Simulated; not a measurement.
# CFe2O6H4, PBEsol: a self-consistent calculation at fixed positions

Program: an electronic-structure code (development build), plane waves with its own PAW datasets. The cell is a known structure type with other elements put in, at an estimated volume. It was generated, and needn't be a real material.

## Input

Lengths are in Å, energies in eV and positions fractional. Keys for the starting density, mixing and convergence are left out.

```yaml
crystal:
  lattice:
    - [0.0, 4.7533195, 0.0]
    - [4.7533195, 0.0, 0.0]
    - [2.37665975, 2.37665975, -4.00691079]
  atoms:
    - { symbol: C, position: [0.5, 0.5, 0.0] }
    - { symbol: Fe, position: [0.25, 0.75, 0.5], spin: 4.0 }
    - { symbol: Fe, position: [0.75, 0.25, 0.5], spin: 4.0 }
    - { symbol: O, position: [0.3147, 0.3147, 0.3706] }
    - { symbol: O, position: [0.6853, 0.6853, 0.6294] }
    - { symbol: O, position: [0.752, 0.752, 0.0] }
    - { symbol: O, position: [0.752, 0.248, 0.0] }
    - { symbol: O, position: [0.248, 0.248, 0.0] }
    - { symbol: O, position: [0.248, 0.752, 0.0] }
    - { symbol: H, position: [0.874797, 0.874797, 0.0] }
    - { symbol: H, position: [0.874797, 0.125203, 0.0] }
    - { symbol: H, position: [0.125203, 0.125203, 0.0] }
    - { symbol: H, position: [0.125203, 0.874797, 0.0] }
kpoints:
  mp_grid: { grid: [5, 5, 5], shift: [0.0, 0.0, 0.0] }
magnetization:
  spin_polarized: true
scf:
  occupations: { method: fermi_dirac }
hamiltonian:
  pseudopotentials: { kind: paw }
  xc: pbesol
basis:
  ecutwfc: 420
```

## Result

- Free energy: -12550.5667 eV per cell, -965.4282 eV per atom (its zero depends on the PAW datasets)
- Energy extrapolated to zero smearing: -12550.4569 eV per cell
- Valence electrons: 76
- k-points at the start of the run: 18
- Spin: collinear
- Total spin moment of the cell: about 8.0 μB

Electrons near each atom are the smooth valence density's integral over a sphere (radii in Å: C 1.06, Fe 1.40, O 0.95, H 0.66). The spheres may overlap, only waves up to 11 Å⁻¹ are summed, and the values aren't ionic charges. The spin moments are the program's own, from other spheres that don't overlap.

| Atom | Electrons | Spin moment, μB |
|---|---|---|
| C 1 | 4.20 | -0.01 |
| Fe 2 | 14.72 | 3.52 |
| Fe 3 | 14.72 | 3.52 |
| O 4 | 5.69 | 0.11 |
| O 5 | 5.69 | 0.11 |
| O 6 | 6.04 | 0.03 |
| O 7 | 6.04 | 0.03 |
| O 8 | 6.04 | 0.03 |
| O 9 | 6.04 | 0.03 |
| H 10 | 1.57 | 0.00 |
| H 11 | 1.57 | 0.00 |
| H 12 | 1.57 | 0.00 |
| H 13 | 1.57 | 0.00 |

Long-wave Fourier components of the smooth valence density, as its integral over the cell times exp(-iG·r), in electrons:

| h k l | d, Å | Re | Im |
|---|---|---|---|
| 0 1 0 | 4.088 | -4.43 | 0.00 |
| 0 1 1 | 4.088 | -4.43 | 0.00 |
| 1 0 0 | 4.088 | -4.43 | 0.00 |
| 1 0 1 | 4.088 | -4.43 | 0.00 |
| 0 0 1 | 4.007 | -6.96 | 0.00 |
| 1 1 1 | 3.361 | -11.3 | 0.00 |
| 1 -1 0 | 3.361 | -11.3 | 0.00 |
| 1 1 0 | 2.575 | 17.5 | 0.00 |
| 1 1 2 | 2.575 | 17.5 | 0.00 |
| 1 -1 1 | 2.575 | 17.5 | 0.00 |
| 1 -1 -1 | 2.575 | 17.5 | 0.00 |
| 0 2 1 | 2.377 | 13.0 | 0.00 |
| 2 0 1 | 2.377 | 13.0 | 0.00 |
| 0 1 2 | 2.329 | 6.97 | 0.00 |

This state isn't known to be the ground state.
